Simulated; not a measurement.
# Se4Nb2Er2, r2SCAN: a self-consistent calculation at fixed positions

Program: an electronic-structure code (development build), plane waves with its own PAW datasets. The cell is a known structure type with other elements put in, at an estimated volume. It was generated, and needn't be a real material.

## Input

Lengths are in Å, energies in eV and positions fractional. Keys for the starting density, mixing and convergence are left out.

```yaml
crystal:
  lattice:
    - [1.758433, 3.045691, 0.0]
    - [-1.758433, 3.045691, 0.0]
    - [0.0, 0.0, 15.546655]
  atoms:
    - { symbol: Se, position: [0.3333, 0.3334, 0.141] }
    - { symbol: Se, position: [0.6666, 0.6667, 0.641] }
    - { symbol: Se, position: [0.3333, 0.3334, 0.359] }
    - { symbol: Se, position: [0.6667, 0.6667, 0.859] }
    - { symbol: Nb, position: [0.0, 0.0, 0.25] }
    - { symbol: Nb, position: [0.0, 0.0, 0.75] }
    - { symbol: Er, position: [0.0, 0.0, 0.0] }
    - { symbol: Er, position: [0.0, 0.0, 0.5] }
kpoints:
  mp_grid: { grid: [6, 6, 2], shift: [0.0, 0.0, 0.0] }
magnetization:
  spin_polarized: false
scf:
  occupations: { method: cold, width: 0.1134 }
  lower_state_search: standard
hamiltonian:
  pseudopotentials: { kind: paw }
  xc: r2scan
basis:
  ecutwfc: 500
```

## Result

- Free energy: -55242.8305 eV per cell, -6905.3538 eV per atom (its zero depends on the PAW datasets)
- Energy extrapolated to zero smearing: -55242.8309 eV per cell
- Valence electrons: 134
- k-points at the start of the run: 26
- Spin: not polarised

Electrons near each atom are the smooth valence density's integral over a sphere (radii in Å: Se 1.40, Nb 1.40, Er 1.40). The spheres may overlap, only waves up to 11 Å⁻¹ are summed, and the values aren't ionic charges.

| Atom | Electrons |
|---|---|
| Se 1 | 15.28 |
| Se 2 | 15.28 |
| Se 3 | 15.28 |
| Se 4 | 15.28 |
| Nb 5 | 11.29 |
| Nb 6 | 11.29 |
| Er 7 | 20.03 |
| Er 8 | 20.03 |

Long-wave Fourier components of the smooth valence density, as its integral over the cell times exp(-iG·r), in electrons:

| h k l | d, Å | Re | Im |
|---|---|---|---|
| 0 0 2 | 7.773 | 5.52 | 0.00 |
| 0 0 4 | 3.887 | 4.58 | 0.00 |
| 0 1 0 | 3.046 | 21.0 | 0.01 |
| 1 0 0 | 3.046 | 21.0 | 0.00 |
| 1 1 0 | 3.046 | 21.0 | 0.00 |
| 0 1 1 | 2.989 | -29.1 | 0.01 |
| 0 1 -1 | 2.989 | 29.1 | -0.01 |
| 1 0 1 | 2.989 | -29.1 | 0.00 |
| 1 0 -1 | 2.989 | 29.1 | 0.01 |
| 1 1 1 | 2.989 | 29.1 | 0.00 |
| 1 1 -1 | 2.989 | -29.1 | 0.01 |
| 0 1 2 | 2.836 | 19.6 | 0.00 |
| 0 1 -2 | 2.836 | 19.6 | 0.00 |
| 1 0 2 | 2.836 | 19.6 | 0.01 |

This state isn't known to be the ground state.
